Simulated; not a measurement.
# I2Ho2O2, PBE: a self-consistent calculation at fixed positions

Program: an electronic-structure code (development build), plane waves with its own PAW datasets. The cell is a crystal's, with a point defect. It was generated, and needn't be a real material.

## Input

Lengths are in Å, energies in eV and positions fractional. Keys for the starting density, mixing and convergence are left out.

```yaml
crystal:
  lattice:
    - [3.951366, 0.003453, 0.012279]
    - [0.003453, 3.944667, -0.012712]
    - [0.029243, -0.030274, 9.402878]
  atoms:
    - { symbol: I, position: [0.749653, 0.740974, 0.375942] }
    - { symbol: Ho, position: [0.224335, 0.237975, 0.614213] }
    - { symbol: I, position: [0.260121, 0.246622, 0.172623] }
    - { symbol: Ho, position: [0.752724, 0.746577, 0.829511] }
    - { symbol: O, position: [0.74948, 0.25063, 0.497384] }
    - { symbol: O, position: [0.249839, 0.7428, 0.493379] }
kpoints:
  mp_grid: { grid: [5, 5, 2], shift: [0.0, 0.5, 0.5] }
magnetization:
  spin_polarized: false
scf:
  occupations: { method: fermi_dirac }
  lower_state_search: "off"
hamiltonian:
  pseudopotentials: { kind: paw }
  xc: pbe
basis:
  ecutwfc: 420
```

## Result

- Free energy: -38792.9000 eV per cell, -6465.4833 eV per atom (its zero depends on the PAW datasets)
- Energy extrapolated to zero smearing: -38792.2060 eV per cell
- Valence electrons: 88
- k-points at the start of the run: 25
- Spin: not polarised

Electrons near each atom are the smooth valence density's integral over a sphere (radii in Å: I 1.40, Ho 1.40, O 0.95). The spheres may overlap, only waves up to 11 Å⁻¹ are summed, and the values aren't ionic charges.

| Atom | Electrons |
|---|---|
| I 1 | 14.96 |
| Ho 2 | 19.16 |
| I 3 | 15.04 |
| Ho 4 | 18.88 |
| O 5 | 5.63 |
| O 6 | 5.63 |

Long-wave Fourier components of the smooth valence density, as the integral over the cell of the density times exp(-iG·r), in electrons:

| h k l | d, Å | Re | Im |
|---|---|---|---|
| 0 0 1 | 9.403 | -21.0 | 4.73 |
| 0 0 2 | 4.701 | -3.80 | 0.07 |
| 1 0 0 | 3.951 | 2.01 | -0.12 |
| 0 1 0 | 3.945 | 0.19 | -0.35 |
| 1 0 1 | 3.651 | -7.80 | 7.43 |
| 0 1 -1 | 3.646 | 5.23 | 4.33 |
| 1 0 -1 | 3.635 | 3.69 | 2.38 |
| 0 1 1 | 3.629 | -5.62 | 5.76 |
| 0 0 3 | 3.134 | -18.8 | 3.60 |
| 1 0 2 | 3.034 | -42.7 | -4.93 |
| 0 1 -2 | 3.031 | 43.7 | -1.46 |
| 1 0 -2 | 3.016 | 43.5 | -1.99 |
| 0 1 2 | 3.012 | -43.6 | -5.51 |
| 1 1 0 | 2.794 | -35.8 | -3.04 |

This state isn't known to be the ground state. Spin polarisation was switched off, and a magnetic state may lie much lower.
